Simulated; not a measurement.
# Br2N2Sc2, r2SCAN: a self-consistent calculation at fixed positions

Program: an electronic-structure code (development build), plane waves with its own PAW datasets. The cell is a known structure type with other elements put in, then strained and with its atoms displaced. It was generated, and needn't be a real material.

## Input

Lengths are in Å, energies in eV and positions fractional. Keys for the starting density, mixing and convergence are left out.

```yaml
crystal:
  lattice:
    - [4.109932, 0.045741, -0.063582]
    - [0.039567, 3.664472, 0.041204]
    - [-0.133511, 0.100022, 8.725711]
  atoms:
    - { symbol: Br, position: [0.237521, 0.261474, 0.346199] }
    - { symbol: Br, position: [0.75215, 0.740742, 0.661886] }
    - { symbol: "N", position: [0.23954, 0.264239, 0.954341] }
    - { symbol: "N", position: [0.730653, 0.746447, 0.036427] }
    - { symbol: Sc, position: [0.269386, 0.757194, 0.097458] }
    - { symbol: Sc, position: [0.7432, 0.217271, 0.896438] }
kpoints:
  mp_grid: { grid: [5, 5, 2], shift: [0.5, 0.5, 0.0] }
magnetization:
  spin_polarized: false
scf:
  occupations: { method: gaussian, width: 0.1037 }
  lower_state_search: "off"
hamiltonian:
  pseudopotentials: { kind: paw }
  xc: r2scan
basis:
  ecutwfc: 500
```

## Result

- Free energy: -10643.5827 eV per cell, -1773.9304 eV per atom (its zero depends on the PAW datasets)
- Energy extrapolated to zero smearing: -10643.5575 eV per cell
- Valence electrons: 46
- k-points at the start of the run: 26
- Spin: not polarised

Electrons near each atom are the smooth valence density's integral over a sphere (radii in Å: Br 1.40, N 1.02, Sc 1.40). The spheres may overlap, only waves up to 11 Å⁻¹ are summed, and the values aren't ionic charges.

| Atom | Electrons |
|---|---|
| Br 1 | 6.02 |
| Br 2 | 6.06 |
| N 3 | 4.76 |
| N 4 | 4.80 |
| Sc 5 | 9.83 |
| Sc 6 | 9.85 |

Long-wave Fourier components of the smooth valence density, as its integral over the cell times exp(-iG·r), in electrons:

| h k l | d, Å | Re | Im |
|---|---|---|---|
| 0 0 1 | 8.721 | 18.5 | 0.76 |
| 0 0 2 | 4.360 | 8.57 | 0.82 |
| 1 0 0 | 4.108 | -1.10 | 0.06 |
| 1 0 -1 | 3.761 | 11.8 | -0.21 |
| 1 0 1 | 3.672 | -14.4 | 0.38 |
| 0 1 0 | 3.663 | 0.86 | 0.18 |
| 0 1 1 | 3.406 | 5.25 | 1.13 |
| 0 1 -1 | 3.350 | -2.80 | -0.14 |
| 1 0 -2 | 3.038 | 2.72 | -1.49 |
| 1 0 2 | 2.945 | -4.10 | 0.40 |
| 0 0 3 | 2.907 | 6.34 | -0.23 |
| 0 1 2 | 2.837 | 19.4 | 1.21 |
| 0 1 -2 | 2.773 | -18.3 | -0.31 |
| 1 1 0 | 2.765 | 0.23 | -0.04 |

This state isn't known to be the ground state.
